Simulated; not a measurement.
# Hg12Sc4, PBE: a self-consistent calculation at fixed positions

Program: an electronic-structure code (development build), plane waves with its own PAW datasets. The cell is disordered. It was generated, and needn't be a real material.

## Input

Lengths are in Å, energies in eV and positions fractional. Keys for the starting density, mixing and convergence are left out.

```yaml
crystal:
  lattice:
    - [7.153936, 1.030428, -0.175717]
    - [0.734408, 7.189295, 0.168754]
    - [-1.293448, 0.516764, 7.536045]
  atoms:
    - { symbol: Hg, position: [0.708056, 0.314944, 0.1966] }
    - { symbol: Hg, position: [0.847694, 0.460559, 0.921159] }
    - { symbol: Hg, position: [0.236842, 0.240612, 0.170828] }
    - { symbol: Hg, position: [0.670261, 0.557553, 0.456209] }
    - { symbol: Hg, position: [0.972632, 0.533566, 0.265055] }
    - { symbol: Hg, position: [0.390878, 0.921622, 0.420525] }
    - { symbol: Hg, position: [0.083293, 0.920765, 0.082686] }
    - { symbol: Hg, position: [0.134671, 0.183926, 0.82297] }
    - { symbol: Hg, position: [0.758274, 0.162921, 0.747508] }
    - { symbol: Hg, position: [0.69698, 0.80661, 0.712267] }
    - { symbol: Hg, position: [0.030525, 0.184268, 0.465005] }
    - { symbol: Hg, position: [0.518735, 0.113311, 0.975395] }
    - { symbol: Sc, position: [0.364609, 0.363402, 0.528941] }
    - { symbol: Sc, position: [0.133492, 0.640596, 0.778614] }
    - { symbol: Sc, position: [0.792153, 0.912778, 0.359103] }
    - { symbol: Sc, position: [0.492825, 0.715739, 0.062465] }
kpoints:
  mp_grid: { grid: [3, 3, 3], shift: [0.5, 0.5, 0.0] }
magnetization:
  spin_polarized: false
scf:
  occupations: { method: fermi_dirac }
  lower_state_search: "off"
hamiltonian:
  pseudopotentials: { kind: paw }
  xc: pbe
basis:
  ecutwfc: 420
```

## Result

- Free energy: -174300.7300 eV per cell, -10893.7956 eV per atom (its zero depends on the PAW datasets)
- Energy extrapolated to zero smearing: -174300.5084 eV per cell
- Valence electrons: 284
- k-points at the start of the run: 14
- Spin: not polarised

Electrons near each atom are the smooth valence density's integral over a sphere (radii in Å: Hg 1.40, Sc 1.40). The spheres may overlap, only waves up to 11 Å⁻¹ are summed, and the values aren't ionic charges.

| Atom | Electrons |
|---|---|
| Hg 1 | 18.83 |
| Hg 2 | 18.79 |
| Hg 3 | 18.78 |
| Hg 4 | 18.73 |
| Hg 5 | 18.78 |
| Hg 6 | 18.67 |
| Hg 7 | 18.62 |
| Hg 8 | 18.81 |
| Hg 9 | 18.73 |
| Hg 10 | 18.74 |
| Hg 11 | 18.77 |
| Hg 12 | 18.74 |
| Sc 13 | 9.37 |
| Sc 14 | 9.31 |
| Sc 15 | 9.42 |
| Sc 16 | 9.38 |

Long-wave Fourier components of the smooth valence density, as its integral over the cell times exp(-iG·r), in electrons:

| h k l | d, Å | Re | Im |
|---|---|---|---|
| 0 0 1 | 7.480 | 10.1 | -14.4 |
| 0 1 0 | 6.962 | 11.4 | -40.7 |
| 1 0 0 | 6.866 | 17.8 | 27.5 |
| 1 1 0 | 5.682 | -27.7 | -47.3 |
| 1 0 -1 | 5.672 | 25.7 | -5.85 |
| 0 1 1 | 5.439 | 4.30 | -2.84 |
| 0 1 -1 | 4.811 | 7.81 | -28.9 |
| 1 1 -1 | 4.686 | 17.2 | 15.8 |
| 1 0 1 | 4.608 | -7.37 | -9.71 |
| 1 1 1 | 4.379 | -11.8 | 12.8 |
| 1 -1 0 | 4.355 | -1.09 | -11.4 |
| 1 -1 -1 | 4.156 | 5.86 | -31.6 |
| 0 0 2 | 3.740 | -3.60 | 18.0 |
| 1 0 -2 | 3.611 | -20.1 | -28.1 |

This state isn't known to be the ground state.
